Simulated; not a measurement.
# ReO6YSr2, r2SCAN +U: a self-consistent calculation at fixed positions

Program: an electronic-structure code (development build), plane waves with its own PAW datasets. The cell is strained, with displaced atoms. It was generated, and needn't be a real material.

## Input

Lengths are in Å, energies in eV and positions fractional. Keys for the starting density, mixing and convergence are left out.

```yaml
crystal:
  lattice:
    - [-0.139661, 4.040135, 4.004971]
    - [3.995909, -0.086476, 3.951787]
    - [4.125345, 4.116386, -0.215911]
  atoms:
    - { symbol: Re, position: [0.015534, 0.996178, 0.006307] }
    - { symbol: O, position: [0.744206, 0.254448, 0.232363] }
    - { symbol: O, position: [0.247409, 0.743588, 0.257432] }
    - { symbol: O, position: [0.24978, 0.756355, 0.744643] }
    - { symbol: O, position: [0.747406, 0.25141, 0.748497] }
    - { symbol: O, position: [0.258188, 0.236256, 0.756921] }
    - { symbol: O, position: [0.760346, 0.747426, 0.248707] }
    - { symbol: "Y", position: [0.493023, 0.502049, 0.509593] }
    - { symbol: Sr, position: [0.271153, 0.244341, 0.256885] }
    - { symbol: Sr, position: [0.757965, 0.734706, 0.75275] }
kpoints:
  mp_grid: { grid: [4, 4, 4], shift: [0.0, 0.0, 0.0] }
magnetization:
  spin_polarized: false
scf:
  occupations: { method: fermi_dirac, width: 0.124 }
  lower_state_search: "off"
hamiltonian:
  pseudopotentials: { kind: paw }
  xc: r2scan
  hubbard:
    projectors: all-electron-ortho-atomic
    sites: [{ species: Re, l: d, u: 3.81, j: 0.99 }]
basis:
  ecutwfc: 500
```

## Result

- Free energy: -25269.7514 eV per cell, -2526.9751 eV per atom (its zero depends on the PAW datasets)
- Energy extrapolated to zero smearing: -25269.6398 eV per cell
- Valence electrons: 82
- k-points at the start of the run: 36
- Spin: not polarised

Electrons near each atom are the smooth valence density's integral over a sphere (radii in Å: Re 1.40, O 0.95, Y 1.40, Sr 1.40). The spheres may overlap, only waves up to 11 Å⁻¹ are summed, and the values aren't ionic charges.

| Atom | Electrons |
|---|---|
| Re 1 | 13.84 |
| O 2 | 5.73 |
| O 3 | 5.77 |
| O 4 | 5.76 |
| O 5 | 5.73 |
| O 6 | 5.78 |
| O 7 | 5.73 |
| Y 8 | 9.84 |
| Sr 9 | 7.97 |
| Sr 10 | 7.96 |

Eigenvalues of the Hubbard occupation matrices (for one spin):

- Re 1 5d: 0.37 0.39 0.43 0.49 0.78

Long-wave Fourier components of the smooth valence density, as its integral over the cell times exp(-iG·r), in electrons:

| h k l | d, Å | Re | Im |
|---|---|---|---|
| 0 0 1 | 4.910 | 3.70 | 0.08 |
| 1 0 0 | 4.790 | 2.70 | -1.32 |
| 0 1 0 | 4.708 | 3.16 | 0.34 |
| 1 1 1 | 4.577 | 5.22 | -0.95 |
| 0 1 1 | 4.124 | 15.6 | -1.22 |
| 1 0 1 | 4.119 | 15.5 | 0.17 |
| 1 1 0 | 4.077 | 15.6 | 0.02 |
| 1 0 -1 | 2.999 | 13.6 | 0.70 |
| 0 1 -1 | 2.957 | 13.2 | -0.26 |
| 1 -1 0 | 2.921 | 12.8 | -3.53 |
| 1 1 2 | 2.908 | 12.8 | -3.90 |
| 2 1 1 | 2.842 | 12.0 | -1.65 |
| 1 2 1 | 2.809 | 12.1 | -0.98 |
| 0 1 2 | 2.536 | 1.96 | 0.12 |

This state isn't known to be the ground state.
